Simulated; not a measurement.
# Be16O15, PBE: a self-consistent calculation at fixed positions

Program: an electronic-structure code (development build), plane waves with its own PAW datasets. The cell is a slab in vacuum. It was generated, and needn't be a real material.

## Input

Lengths are in Å, energies in eV and positions fractional. Keys for the starting density, mixing and convergence are left out.

```yaml
crystal:
  lattice:
    - [10.79163637, 0.0, 0.0]
    - [-5.39581818, 9.34583124, 0.0]
    - [0.0, 0.0, 12.0]
  atoms:
    - { symbol: Be, position: [0.007883224, 0.003941612, 0.5], spin: 0.3333 }
    - { symbol: Be, position: [0.0, 0.25, 0.5] }
    - { symbol: Be, position: [0.0, 0.5, 0.5] }
    - { symbol: Be, position: [0.0, 0.75, 0.5] }
    - { symbol: Be, position: [0.25, 0.0, 0.5] }
    - { symbol: Be, position: [0.25, 0.25, 0.5] }
    - { symbol: Be, position: [0.25, 0.5, 0.5] }
    - { symbol: Be, position: [0.25, 0.75, 0.5] }
    - { symbol: Be, position: [0.5, 0.0, 0.5] }
    - { symbol: Be, position: [0.5, 0.25, 0.5] }
    - { symbol: Be, position: [0.5, 0.5, 0.5] }
    - { symbol: Be, position: [0.5, 0.75, 0.5] }
    - { symbol: Be, position: [0.746058388, 0.003941612, 0.5], spin: 0.3333 }
    - { symbol: Be, position: [0.75, 0.25, 0.5] }
    - { symbol: Be, position: [0.75, 0.5, 0.5] }
    - { symbol: Be, position: [0.746058388, 0.742116776, 0.5], spin: 0.3333 }
    - { symbol: O, position: [0.083333333, 0.166666667, 0.5] }
    - { symbol: O, position: [0.083333333, 0.416666667, 0.5] }
    - { symbol: O, position: [0.083333333, 0.666666667, 0.5] }
    - { symbol: O, position: [0.083333333, 0.916666667, 0.5] }
    - { symbol: O, position: [0.333333333, 0.166666667, 0.5] }
    - { symbol: O, position: [0.333333333, 0.416666667, 0.5] }
    - { symbol: O, position: [0.333333333, 0.666666667, 0.5] }
    - { symbol: O, position: [0.333333333, 0.916666667, 0.5] }
    - { symbol: O, position: [0.583333333, 0.166666667, 0.5] }
    - { symbol: O, position: [0.583333333, 0.416666667, 0.5] }
    - { symbol: O, position: [0.583333333, 0.666666667, 0.5] }
    - { symbol: O, position: [0.583333333, 0.916666667, 0.5] }
    - { symbol: O, position: [0.833333333, 0.166666667, 0.5] }
    - { symbol: O, position: [0.833333333, 0.416666667, 0.5] }
    - { symbol: O, position: [0.833333333, 0.666666667, 0.5] }
kpoints:
  mp_grid: { grid: [2, 2, 1], shift: [0.0, 0.0, 0.0] }
magnetization:
  spin_polarized: true
scf:
  occupations: { method: fermi_dirac, width: 0.0369 }
hamiltonian:
  pseudopotentials: { kind: paw }
  xc: pbe
basis:
  ecutwfc: 420
total_charge: 1
```

## Result

- Free energy: -10032.5956 eV per cell, -323.6321 eV per atom (its zero depends on the PAW datasets)
- Energy extrapolated to zero smearing: -10032.5956 eV per cell
- Valence electrons: 121
- k-points at the start of the run: 2
- Spin: collinear
- Total spin moment of the cell: about 1.0 μB

Electrons near each atom are the smooth valence density's integral over a sphere (radii in Å: Be 1.31, O 0.95). The spheres may overlap, only waves up to 11 Å⁻¹ are summed, and the values aren't ionic charges. The spin moments are the program's own, from other spheres that don't overlap.

| Atom | Electrons | Spin moment, μB |
|---|---|---|
| Be 1 | 3.66 | 0.03 |
| Be 2 | 4.49 | 0.00 |
| Be 3 | 4.50 | 0.00 |
| Be 4 | 4.49 | 0.00 |
| Be 5 | 4.48 | 0.00 |
| Be 6 | 4.48 | 0.00 |
| Be 7 | 4.50 | 0.00 |
| Be 8 | 4.50 | 0.00 |
| Be 9 | 4.48 | 0.00 |
| Be 10 | 4.49 | 0.00 |
| Be 11 | 4.48 | 0.00 |
| Be 12 | 4.49 | 0.00 |
| Be 13 | 3.66 | 0.03 |
| Be 14 | 4.48 | 0.00 |
| Be 15 | 4.48 | 0.00 |
| Be 16 | 3.66 | 0.03 |
| O 17 | 5.91 | 0.02 |
| O 18 | 5.90 | 0.00 |
| O 19 | 5.90 | 0.00 |
| O 20 | 5.91 | 0.02 |
| O 21 | 5.90 | 0.00 |
| O 22 | 5.90 | 0.00 |
| O 23 | 5.90 | 0.00 |
| O 24 | 5.90 | 0.00 |
| O 25 | 5.90 | 0.00 |
| O 26 | 5.90 | 0.00 |
| O 27 | 5.91 | 0.02 |
| O 28 | 5.91 | 0.02 |
| O 29 | 5.91 | 0.02 |
| O 30 | 5.90 | 0.00 |
| O 31 | 5.91 | 0.02 |

Long-wave Fourier components of the smooth valence density, as its integral over the cell times exp(-iG·r), in electrons:

| h k l | d, Å | Re | Im |
|---|---|---|---|
| 0 0 1 | 12.000 | -117 | 0.00 |
| 0 1 0 | 9.346 | -5.42 | -3.16 |
| 1 0 0 | 9.346 | -3.16 | -5.42 |
| 1 -1 0 | 9.346 | -5.42 | -3.16 |
| 0 1 1 | 7.373 | 5.30 | 3.09 |
| 0 1 -1 | 7.373 | 5.30 | 3.09 |
| 1 0 1 | 7.373 | 3.09 | 5.30 |
| 1 0 -1 | 7.373 | 3.09 | 5.30 |
| 1 -1 1 | 7.373 | 5.30 | 3.09 |
| 1 -1 -1 | 7.373 | 5.30 | 3.09 |
| 0 0 2 | 6.000 | 107 | 0.00 |
| 1 1 0 | 5.396 | 0.00 | -5.86 |
| 2 -1 0 | 5.396 | 0.00 | -5.86 |
| 1 -2 0 | 5.396 | -5.86 | 0.00 |

This state isn't known to be the ground state.
